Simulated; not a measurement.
# Os2Mo6, r2SCAN: a self-consistent calculation at fixed positions

Program: an electronic-structure code (development build), plane waves with its own PAW datasets. The cell matches entry 1522994 of the Crystallography Open Database, at 1.005 times its volume per atom.

## Input

Lengths are in Å, energies in eV and positions fractional. Keys for the starting density, mixing and convergence are left out.

```yaml
crystal:
  lattice:
    - [4.977442, 0.0, 0.0]
    - [0.0, 4.977442, 0.0]
    - [0.0, 0.0, 4.977442]
  atoms:
    - { symbol: Os, position: [0.0, 0.0, 0.0] }
    - { symbol: Os, position: [0.5, 0.5, 0.5] }
    - { symbol: Mo, position: [0.25, 0.0, 0.5] }
    - { symbol: Mo, position: [0.5, 0.75, 0.0] }
    - { symbol: Mo, position: [0.75, 0.0, 0.5] }
    - { symbol: Mo, position: [0.5, 0.25, 0.0] }
    - { symbol: Mo, position: [0.0, 0.5, 0.75] }
    - { symbol: Mo, position: [0.0, 0.5, 0.25] }
kpoints:
  mp_grid: { grid: [4, 4, 4], shift: [0.5, 0.5, 0.5] }
magnetization:
  spin_polarized: false
scf:
  occupations: { method: fermi_dirac, width: 0.0581 }
  lower_state_search: "off"
hamiltonian:
  pseudopotentials: { kind: paw }
  xc: r2scan
basis:
  ecutwfc: 500
```

## Result

- Free energy: -52601.0781 eV per cell, -6575.1348 eV per atom (its zero depends on the PAW datasets)
- Energy extrapolated to zero smearing: -52601.0531 eV per cell
- Valence electrons: 116
- k-points at the start of the run: 4
- Spin: not polarised

Electrons near each atom are the smooth valence density's integral over a sphere (radii in Å: Os 1.40, Mo 1.40). The spheres may overlap, only waves up to 11 Å⁻¹ are summed, and the values aren't ionic charges.

| Atom | Electrons |
|---|---|
| Os 1 | 15.06 |
| Os 2 | 15.06 |
| Mo 3 | 12.90 |
| Mo 4 | 12.90 |
| Mo 5 | 12.90 |
| Mo 6 | 12.90 |
| Mo 7 | 12.90 |
| Mo 8 | 12.90 |

Long-wave Fourier components of the smooth valence density, as its integral over the cell times exp(-iG·r), in electrons:

| h k l | d, Å | Re | Im |
|---|---|---|---|
| 0 1 1 | 3.520 | 3.12 | 0.00 |
| 0 1 -1 | 3.520 | 3.12 | 0.00 |
| 1 0 1 | 3.520 | 3.12 | 0.00 |
| 1 0 -1 | 3.520 | 3.12 | 0.00 |
| 1 1 0 | 3.520 | 3.12 | 0.00 |
| 1 -1 0 | 3.520 | 3.12 | 0.00 |
| 0 0 2 | 2.489 | 26.9 | 0.00 |
| 0 2 0 | 2.489 | 26.9 | 0.00 |
| 2 0 0 | 2.489 | 26.9 | 0.00 |
| 0 1 2 | 2.226 | 20.7 | 0.00 |
| 0 1 -2 | 2.226 | 20.7 | 0.00 |
| 0 2 1 | 2.226 | -20.7 | 0.00 |
| 0 2 -1 | 2.226 | -20.7 | 0.00 |
| 1 0 2 | 2.226 | -20.7 | 0.00 |

This state isn't known to be the ground state.
